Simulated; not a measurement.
# Co4C2, HSE06: a self-consistent calculation at fixed positions

Program: an electronic-structure code (development build), plane waves with its own PAW datasets. The cell matches entry 1528415 of the Crystallography Open Database, at 1.024 times its volume per atom.

## Input

Lengths are in Å, energies in eV and positions fractional. Keys for the starting density, mixing and convergence are left out.

```yaml
crystal:
  lattice:
    - [2.91952471, 0.0, 0.0]
    - [0.0, 4.48122704, 0.0]
    - [0.0, 0.0, 4.40483504]
  atoms:
    - { symbol: Co, position: [0.0, 0.347, 0.258], spin: 3.0 }
    - { symbol: Co, position: [0.5, 0.153, 0.758], spin: 3.0 }
    - { symbol: Co, position: [0.0, 0.653, 0.742], spin: 3.0 }
    - { symbol: Co, position: [0.5, 0.847, 0.242], spin: 3.0 }
    - { symbol: C, position: [0.0, 0.0, 0.0], spin: 0.0 }
    - { symbol: C, position: [0.5, 0.5, 0.5], spin: 0.0 }
kpoints:
  mp_grid: { grid: [6, 4, 4], shift: [0, 0, 0] }
magnetization:
  spin_polarized: true
scf:
  occupations: { method: cold, width: 0.1612 }
hamiltonian:
  pseudopotentials: { kind: paw }
  xc: hse06
basis:
  ecutwfc: 420
```

## Result

- Free energy: -20996.0936 eV per cell, -3499.3489 eV per atom (its zero depends on the PAW datasets)
- Energy extrapolated to zero smearing: -20996.0926 eV per cell
- Valence electrons: 76
- k-points at the start of the run: 36
- Spin: collinear
- Total spin moment of the cell: about 0.0 μB

Electrons near each atom are the smooth valence density's integral over a sphere (radii in Å: Co 1.39, C 1.06). The spheres may overlap, only waves up to 11 Å⁻¹ are summed, and the values aren't ionic charges. The spin moments are the program's own, from other spheres that don't overlap.

| Atom | Electrons | Spin moment, μB |
|---|---|---|
| Co 1 | 17.35 | 1.34 |
| Co 2 | 17.33 | -1.69 |
| Co 3 | 17.35 | -1.34 |
| Co 4 | 17.33 | 1.69 |
| C 5 | 4.14 | 0.00 |
| C 6 | 4.13 | 0.00 |

Long-wave Fourier components of the smooth valence density, as its integral over the cell times exp(-iG·r), in electrons:

| h k l | d, Å | Re | Im |
|---|---|---|---|
| 0 1 1 | 3.141 | 6.38 | 0.00 |
| 0 1 -1 | 3.141 | 6.36 | 0.00 |
| 1 0 0 | 2.920 | 0.16 | 0.00 |
| 1 1 0 | 2.446 | -22.0 | 0.00 |
| 1 -1 0 | 2.446 | -22.0 | 0.00 |
| 1 0 1 | 2.433 | 1.28 | 0.00 |
| 1 0 -1 | 2.433 | 1.28 | 0.00 |
| 0 2 0 | 2.241 | -11.4 | 0.00 |
| 0 0 2 | 2.202 | -38.3 | 0.00 |
| 1 1 1 | 2.139 | -33.2 | 0.00 |
| 1 1 -1 | 2.139 | 33.2 | 0.00 |
| 1 -1 1 | 2.139 | 33.2 | 0.00 |
| 1 -1 -1 | 2.139 | -33.2 | 0.00 |
| 0 2 1 | 1.997 | 35.7 | 0.00 |

This state isn't known to be the ground state.
